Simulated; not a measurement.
# Ti4O12Ca4, r2SCAN +U: a self-consistent calculation at fixed positions

Program: an electronic-structure code (development build), plane waves with its own PAW datasets. The cell is a crystal's, with a point defect. It was generated, and needn't be a real material. It carries a charge of +1 e.

## Input

Lengths are in Å, energies in eV and positions fractional. Keys for the starting density, mixing and convergence are left out.

```yaml
crystal:
  lattice:
    - [3.81596635, 3.81596635, 0.0]
    - [-3.81596635, 3.81596635, 0.0]
    - [0.0, 0.0, 7.63193271]
  atoms:
    - { symbol: Ti, position: [0.0, 0.0, 0.0] }
    - { symbol: Ti, position: [0.0, 0.0, 0.5] }
    - { symbol: Ti, position: [0.5, 0.5, 0.017029679] }
    - { symbol: Ti, position: [0.5, 0.5, 0.482970321] }
    - { symbol: O, position: [0.25, 0.75, 0.0] }
    - { symbol: O, position: [0.25, 0.75, 0.5] }
    - { symbol: O, position: [0.75, 0.25, 0.0] }
    - { symbol: O, position: [0.75, 0.25, 0.5] }
    - { symbol: O, position: [0.25, 0.25, 0.0] }
    - { symbol: O, position: [0.25, 0.25, 0.5] }
    - { symbol: O, position: [0.75, 0.75, 0.0] }
    - { symbol: O, position: [0.75, 0.75, 0.5] }
    - { symbol: O, position: [0.0, 0.0, 0.25] }
    - { symbol: O, position: [0.0, 0.0, 0.75] }
    - { symbol: O, position: [0.5, 0.5, 0.25] }
    - { symbol: O, position: [0.5, 0.5, 0.75] }
    - { symbol: Ca, position: [0.5, 0.0, 0.25] }
    - { symbol: Ca, position: [0.5, 0.0, 0.75] }
    - { symbol: Ca, position: [0.0, 0.5, 0.25] }
    - { symbol: Ca, position: [0.0, 0.5, 0.75] }
kpoints:
  mp_grid: { grid: [4, 4, 3], shift: [0.0, 0.0, 0.5] }
magnetization:
  spin_polarized: true
  initial_magnetization: 1.0
scf:
  occupations: { method: gaussian, width: 0.0383 }
hamiltonian:
  pseudopotentials: { kind: paw }
  xc: r2scan
  hubbard:
    projectors: all-electron-ortho-atomic
    sites: [{ species: O, l: p, u_eff: 5.14 }]
basis:
  ecutwfc: 500
total_charge: 1
```

## Result

- Free energy: -24150.1710 eV per cell, -1207.5086 eV per atom (its zero depends on the PAW datasets)
- Energy extrapolated to zero smearing: -24150.1710 eV per cell
- Valence electrons: 159
- k-points at the start of the run: 26 (the crystal's symmetry wasn't imposed)
- Spin: collinear
- Total spin moment of the cell: about 1.0 μB

Electrons near each atom are the smooth valence density's integral over a sphere (radii in Å: Ti 1.40, O 0.95, Ca 1.40). The spheres may overlap, only waves up to 11 Å⁻¹ are summed, and the values aren't ionic charges. The spin moments are the program's own, from other spheres that don't overlap.

| Atom | Electrons | Spin moment, μB |
|---|---|---|
| Ti 1 | 12.29 | 0.00 |
| Ti 2 | 12.29 | 0.00 |
| Ti 3 | 12.42 | -0.01 |
| Ti 4 | 12.42 | -0.01 |
| O 5 | 5.86 | 0.00 |
| O 6 | 5.86 | 0.00 |
| O 7 | 5.86 | 0.00 |
| O 8 | 5.86 | 0.00 |
| O 9 | 5.85 | 0.04 |
| O 10 | 5.85 | 0.04 |
| O 11 | 5.85 | 0.04 |
| O 12 | 5.85 | 0.04 |
| O 13 | 5.86 | 0.01 |
| O 14 | 5.86 | 0.00 |
| O 15 | 5.97 | -0.01 |
| O 16 | 5.57 | 0.78 |
| Ca 17 | 8.29 | 0.00 |
| Ca 18 | 8.28 | 0.00 |
| Ca 19 | 8.29 | 0.00 |
| Ca 20 | 8.28 | 0.00 |

Long-wave Fourier components of the smooth valence density, as the integral over the cell of the density times exp(-iG·r), in electrons:

| h k l | d, Å | Re | Im |
|---|---|---|---|
| 0 0 1 | 7.632 | 0.00 | -2.39 |
| 0 1 0 | 5.397 | 0.26 | 0.00 |
| 1 0 0 | 5.397 | 0.26 | 0.00 |
| 0 1 1 | 4.406 | 0.00 | 2.08 |
| 0 1 -1 | 4.406 | 0.00 | -2.08 |
| 1 0 1 | 4.406 | 0.00 | 2.08 |
| 1 0 -1 | 4.406 | 0.00 | -2.08 |
| 0 0 2 | 3.816 | 27.4 | 0.00 |
| 1 1 0 | 3.816 | 27.2 | 0.00 |
| 1 -1 0 | 3.816 | 27.0 | 0.00 |
| 1 1 1 | 3.413 | 0.00 | -1.75 |
| 1 1 -1 | 3.413 | 0.00 | 1.75 |
| 1 -1 1 | 3.413 | 0.00 | -1.89 |
| 1 -1 -1 | 3.413 | 0.00 | 1.89 |

This state isn't known to be the ground state.
